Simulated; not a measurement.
# NbN, a composed functional: a self-consistent calculation at fixed positions

Program: an electronic-structure code (development build), plane waves with its own PAW datasets. The cell is a known structure type with other elements put in, at an estimated volume. It was generated, and needn't be a real material.

## Input

Lengths are in Å, energies in eV and positions fractional. Keys for the starting density, mixing and convergence are left out.

```yaml
crystal:
  lattice:
    - [0.0, 2.14922856, 2.14922856]
    - [2.14922856, 0.0, 2.14922856]
    - [2.14922856, 2.14922856, 0.0]
  atoms:
    - { symbol: Nb, position: [0.5, 0.5, 0.5] }
    - { symbol: "N", position: [0.0, 0.0, 0.0] }
kpoints:
  mp_grid: { grid: [7, 7, 7], shift: [0.0, 0.0, 0.0] }
magnetization:
  spin_polarized: false
scf:
  occupations: { method: fermi_dirac, width: 0.048 }
  lower_state_search: "off"
hamiltonian:
  pseudopotentials: { kind: paw }
  xc: { exchange: r2scan, correlation: pbe }
basis:
  ecutwfc: 500
```

## Result

- Free energy: -4950.2705 eV per cell, -2475.1353 eV per atom (its zero depends on the PAW datasets)
- Energy extrapolated to zero smearing: -4950.2661 eV per cell
- Valence electrons: 18
- k-points at the start of the run: 20
- Spin: not polarised

Electrons near each atom are the smooth valence density's integral over a sphere (radii in Å: Nb 1.40, N 1.02). The spheres may overlap, only waves up to 11 Å⁻¹ are summed, and the values aren't ionic charges.

| Atom | Electrons |
|---|---|
| Nb 1 | 11.97 |
| N 2 | 5.27 |

Long-wave Fourier components of the smooth valence density, as its integral over the cell times exp(-iG·r), in electrons:

| h k l | d, Å | Re | Im |
|---|---|---|---|
| 0 0 1 | 2.482 | -2.46 | 0.00 |
| 0 1 0 | 2.482 | -2.46 | 0.00 |
| 1 0 0 | 2.482 | -2.46 | 0.00 |
| 1 1 1 | 2.482 | -2.46 | 0.00 |
| 0 1 1 | 2.149 | 6.62 | 0.00 |
| 1 0 1 | 2.149 | 6.62 | 0.00 |
| 1 1 0 | 2.149 | 6.62 | 0.00 |
| 0 1 -1 | 1.520 | 2.95 | 0.00 |
| 1 0 -1 | 1.520 | 2.95 | 0.00 |
| 1 1 2 | 1.520 | 2.95 | 0.00 |
| 1 -1 0 | 1.520 | 2.95 | 0.00 |
| 1 2 1 | 1.520 | 2.95 | 0.00 |
| 2 1 1 | 1.520 | 2.95 | 0.00 |
| 0 1 2 | 1.296 | -0.36 | 0.00 |

This state isn't known to be the ground state.
